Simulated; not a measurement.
# GdPd2Al2, PBE: a self-consistent calculation at fixed positions

Program: an electronic-structure code (development build), plane waves with its own PAW datasets. The cell is a crystal's, with a point defect. It was generated, and needn't be a real material.

## Input

Lengths are in Å, energies in eV and positions fractional. Keys for the starting density, mixing and convergence are left out.

```yaml
crystal:
  lattice:
    - [5.345232, -0.0412, 0.022851]
    - [-2.708296, 4.587863, 0.017078]
    - [0.017773, 0.0256, 4.123428]
  atoms:
    - { symbol: Gd, position: [0.015859, 0.015734, 0.041605] }
    - { symbol: Pd, position: [0.297526, 0.656105, 0.996492] }
    - { symbol: Pd, position: [0.660386, 0.341175, 0.01566] }
    - { symbol: Al, position: [0.503692, 0.02249, 0.488635] }
    - { symbol: Al, position: [0.003366, 0.493962, 0.558973] }
kpoints:
  mp_grid: { grid: [4, 4, 5], shift: [0.0, 0.5, 0.5] }
magnetization:
  spin_polarized: false
scf:
  occupations: { method: fermi_dirac }
  lower_state_search: "off"
hamiltonian:
  pseudopotentials: { kind: paw }
  xc: pbe
basis:
  ecutwfc: 420
```

## Result

- Free energy: -24348.5338 eV per cell, -4869.7068 eV per atom (its zero depends on the PAW datasets)
- Energy extrapolated to zero smearing: -24348.0724 eV per cell
- Valence electrons: 60
- k-points at the start of the run: 40
- Spin: not polarised

Electrons near each atom are the smooth valence density's integral over a sphere (radii in Å: Gd 1.40, Pd 1.40, Al 1.40). The spheres may overlap, only waves up to 11 Å⁻¹ are summed, and the values aren't ionic charges.

| Atom | Electrons |
|---|---|
| Gd 1 | 15.85 |
| Pd 2 | 17.46 |
| Pd 3 | 17.44 |
| Al 4 | 2.27 |
| Al 5 | 2.47 |

Long-wave Fourier components of the smooth valence density, as its integral over the cell times exp(-iG·r), in electrons:

| h k l | d, Å | Re | Im |
|---|---|---|---|
| 1 -1 0 | 4.644 | -4.82 | -2.05 |
| 1 0 0 | 4.582 | 1.45 | -3.02 |
| 0 1 0 | 4.567 | -2.59 | -1.80 |
| 0 0 1 | 4.123 | 38.5 | -4.07 |
| 1 0 1 | 3.086 | 1.66 | -4.38 |
| 1 -1 1 | 3.085 | -2.41 | -4.12 |
| 1 -1 -1 | 3.082 | 0.21 | 1.13 |
| 0 1 1 | 3.080 | -4.13 | -3.56 |
| 1 0 -1 | 3.044 | -0.31 | -0.43 |
| 0 1 -1 | 3.041 | -1.12 | 1.54 |
| 2 -1 0 | 2.672 | 29.4 | 4.41 |
| 1 -2 0 | 2.663 | 30.1 | 3.18 |
| 1 1 0 | 2.628 | 29.0 | 1.10 |
| 2 -2 0 | 2.322 | 0.69 | -1.91 |

This state isn't known to be the ground state.
